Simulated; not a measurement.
# Cd2Cu2F8, r2SCAN: a self-consistent calculation at fixed positions

Program: an electronic-structure code (development build), plane waves with its own PAW datasets. The cell is a slab in vacuum. It was generated, and needn't be a real material.

## Input

Lengths are in Å, energies in eV and positions fractional. Keys for the starting density, mixing and convergence are left out.

```yaml
crystal:
  lattice:
    - [6.255788, 0.0, 0.0]
    - [2.214067, 4.802069, 0.0]
    - [0.0, 0.0, 21.00220253]
  atoms:
    - { symbol: Cd, position: [0.880415, 0.074465, 0.58572892] }
    - { symbol: Cd, position: [0.647593, 0.698258, 0.47106378] }
    - { symbol: Cu, position: [0.286113, 0.325759, 0.52334832] }
    - { symbol: Cu, position: [0.059557, 0.980812, 0.41689593] }
    - { symbol: F, position: [0.148458, 0.60048, 0.59528054] }
    - { symbol: F, position: [0.755595, 0.292304, 0.40471946] }
    - { symbol: F, position: [0.02325, 0.335957, 0.50441539] }
    - { symbol: F, position: [0.912635, 0.841374, 0.48537966] }
    - { symbol: F, position: [0.344672, 0.620949, 0.42287619] }
    - { symbol: F, position: [0.382004, 0.106168, 0.4486191] }
    - { symbol: F, position: [0.581993, 0.904908, 0.56534701] }
    - { symbol: F, position: [0.540335, 0.426653, 0.53207569] }
kpoints:
  mp_grid: { grid: [3, 4, 1], shift: [0.0, 0.0, 0.0] }
magnetization:
  spin_polarized: false
scf:
  occupations: { method: gaussian, width: 0.025 }
  lower_state_search: "off"
hamiltonian:
  pseudopotentials: { kind: paw }
  xc: r2scan
efield:
  axis: 3
  dipole_correction: true
  amplitude: 0.166
basis:
  ecutwfc: 500
```

## Result

- Free energy: -36273.1614 eV per cell, -3022.7635 eV per atom (its zero depends on the PAW datasets)
- Energy extrapolated to zero smearing: -36273.1591 eV per cell
- Valence electrons: 134
- k-points at the start of the run: 7
- Spin: not polarised

Electrons near each atom are the smooth valence density's integral over a sphere (radii in Å: Cd 1.40, Cu 1.40, F 0.96). The spheres may overlap, only waves up to 11 Å⁻¹ are summed, and the values aren't ionic charges.

| Atom | Electrons |
|---|---|
| Cd 1 | 18.25 |
| Cd 2 | 18.65 |
| Cu 3 | 19.50 |
| Cu 4 | 18.30 |
| F 5 | 6.66 |
| F 6 | 6.67 |
| F 7 | 6.81 |
| F 8 | 6.73 |
| F 9 | 6.67 |
| F 10 | 6.71 |
| F 11 | 6.69 |
| F 12 | 6.72 |

Long-wave Fourier components of the smooth valence density, as its integral over the cell times exp(-iG·r), in electrons:

| h k l | d, Å | Re | Im |
|---|---|---|---|
| 0 0 1 | 21.002 | -123 | -1.93 |
| 0 0 2 | 10.501 | 93.1 | 3.64 |
| 0 0 3 | 7.001 | -53.6 | -4.85 |
| 1 0 0 | 5.681 | 9.69 | 1.42 |
| 1 0 1 | 5.484 | -9.19 | 0.41 |
| 1 0 -1 | 5.484 | -3.92 | -2.06 |
| 0 0 4 | 5.251 | 15.5 | 5.21 |
| 1 0 2 | 4.997 | 2.69 | -2.42 |
| 1 0 -2 | 4.997 | -5.80 | 1.04 |
| 0 1 0 | 4.802 | 11.4 | -5.66 |
| 1 1 0 | 4.786 | 11.8 | 5.38 |
| 0 1 1 | 4.681 | -3.99 | 3.46 |
| 0 1 -1 | 4.681 | -13.0 | 6.83 |
| 1 1 1 | 4.667 | -18.6 | -10.5 |

This state isn't known to be the ground state.
